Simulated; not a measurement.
# Ca2CuO3, a composed functional: a self-consistent calculation at fixed positions

Program: an electronic-structure code (development build), plane waves with its own PAW datasets. The cell is strained, with displaced atoms. It was generated, and needn't be a real material.

## Input

Lengths are in Å, energies in eV and positions fractional. Keys for the starting density, mixing and convergence are left out.

```yaml
crystal:
  lattice:
    - [0.007628, 0.005725, 3.341051]
    - [-0.012135, -3.902917, -0.006639]
    - [6.22707, 1.968246, -1.652883]
  atoms:
    - { symbol: Ca, position: [0.692171, 0.096638, 0.288312] }
    - { symbol: Ca, position: [0.363359, 0.833809, 0.661654] }
    - { symbol: Cu, position: [0.022831, 0.519338, 0.003223], spin: 1.0 }
    - { symbol: O, position: [0.781745, 0.342478, 0.670575] }
    - { symbol: O, position: [0.187323, 0.662917, 0.327812] }
    - { symbol: O, position: [0.91589, 0.039733, 0.995855] }
kpoints:
  mp_grid: { grid: [6, 5, 3], shift: [0, 0, 0] }
magnetization:
  spin_polarized: true
scf:
  occupations: { method: fermi_dirac }
hamiltonian:
  pseudopotentials: { kind: paw }
  xc: { preset: r2scan0, exx: 0.104 }
basis:
  ecutwfc: 500
```

## Result

- Free energy: -11984.2627 eV per cell, -1997.3771 eV per atom (its zero depends on the PAW datasets)
- Energy extrapolated to zero smearing: -11984.2627 eV per cell
- Valence electrons: 57
- k-points at the start of the run: 46
- Spin: collinear
- Total spin moment of the cell: about 1.0 μB

Electrons near each atom are the smooth valence density's integral over a sphere (radii in Å: Ca 1.40, Cu 1.40, O 0.95). The spheres may overlap, only waves up to 11 Å⁻¹ are summed, and the values aren't ionic charges. The spin moments are the program's own, from other spheres that don't overlap.

| Atom | Electrons | Spin moment, μB |
|---|---|---|
| Ca 1 | 8.55 | 0.00 |
| Ca 2 | 8.63 | 0.00 |
| Cu 3 | 18.77 | 0.65 |
| O 4 | 5.66 | 0.12 |
| O 5 | 5.72 | 0.10 |
| O 6 | 5.71 | 0.15 |

Long-wave Fourier components of the smooth valence density, as its integral over the cell times exp(-iG·r), in electrons:

| h k l | d, Å | Re | Im |
|---|---|---|---|
| 0 0 1 | 6.225 | 11.4 | -1.20 |
| 0 1 -1 | 3.731 | -10.2 | 0.63 |
| 0 1 0 | 3.717 | -7.31 | 2.66 |
| 1 0 0 | 3.231 | 15.6 | 1.62 |
| 1 0 -1 | 3.223 | 19.0 | 3.46 |
| 0 0 2 | 3.112 | 6.38 | -2.95 |
| 0 1 -2 | 2.852 | -11.7 | 0.60 |
| 0 1 1 | 2.834 | -10.2 | -2.81 |
| 1 0 1 | 2.608 | 18.6 | -1.06 |
| 1 0 -2 | 2.597 | 17.7 | -4.68 |
| 1 -1 0 | 2.542 | -27.0 | 5.86 |
| 1 1 -1 | 2.534 | -26.4 | 4.77 |
| 1 -1 1 | 2.360 | -0.08 | 2.68 |
| 1 -1 -1 | 2.347 | -6.87 | 1.84 |

This state isn't known to be the ground state.
